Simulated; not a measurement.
# PRhMn, a composed functional: a self-consistent calculation at fixed positions

Program: an electronic-structure code (development build), plane waves with its own PAW datasets. The cell is a known structure type with other elements put in, at an estimated volume. It was generated, and needn't be a real material.

## Input

Lengths are in Å, energies in eV and positions fractional. Keys for the starting density, mixing and convergence are left out.

```yaml
crystal:
  lattice:
    - [0.0, 2.820718, 2.820718]
    - [2.820718, 0.0, 2.820718]
    - [2.820718, 2.820718, 0.0]
  atoms:
    - { symbol: P, position: [0.0, 0.0, 0.0] }
    - { symbol: Rh, position: [0.25, 0.25, 0.25] }
    - { symbol: Mn, position: [0.5, 0.5, 0.5] }
kpoints:
  mp_grid: { grid: [3, 3, 3], shift: [0, 0, 0] }
magnetization:
  spin_polarized: false
scf:
  occupations: { method: fermi_dirac, width: 0.0169 }
hamiltonian:
  pseudopotentials: { kind: paw }
  xc:
    exchange: hjs_pbesol
    correlation: pbesol
    exx: { coeff: 0.28, omega: 0.276 }
basis:
  ecutwfc: 420
```

## Result

The hybrid ran on the mesh above. Its free energy and density were then corrected to a 6×6×6 mesh, by adding the change that a PBEsol run showed between the two meshes.

- Free energy: -10981.6738 eV per cell, -3660.5579 eV per atom (its zero depends on the PAW datasets)
- Valence electrons: 37
- k-points at the start of the run: 4
- Spin: not polarised

Electrons near each atom are the smooth valence density's integral over a sphere (radii in Å: P 1.39, Rh 1.40, Mn 1.40). The spheres may overlap, only waves up to 11 Å⁻¹ are summed, and the values aren't ionic charges.

| Atom | Electrons |
|---|---|
| P 1 | 4.72 |
| Rh 2 | 16.79 |
| Mn 3 | 14.63 |

Long-wave Fourier components of the smooth valence density, as the integral over the cell of the density times exp(-iG·r), in electrons:

| h k l | d, Å | Re | Im |
|---|---|---|---|
| 0 0 1 | 3.257 | -8.84 | -11.4 |
| 0 1 0 | 3.257 | -8.84 | -11.4 |
| 1 0 0 | 3.257 | -8.84 | -11.4 |
| 1 1 1 | 3.257 | -8.84 | 11.4 |
| 0 1 1 | 2.821 | 1.34 | 0.00 |
| 1 0 1 | 2.821 | 1.34 | 0.00 |
| 1 1 0 | 2.821 | 1.34 | 0.00 |
| 1 2 1 | 1.994 | 14.3 | 0.00 |
| 2 1 1 | 1.994 | 14.3 | 0.00 |
| 0 1 -1 | 1.994 | 14.3 | 0.00 |
| 1 0 -1 | 1.994 | 14.3 | 0.00 |
| 1 1 2 | 1.994 | 14.3 | 0.00 |
| 1 -1 0 | 1.994 | 14.3 | 0.00 |
| 0 1 2 | 1.701 | -6.31 | 4.85 |

A later search on this cell and these settings reached a state 125 meV per atom lower, so the state above isn't the ground state. Spin polarisation was switched off, and a magnetic state may lie much lower.
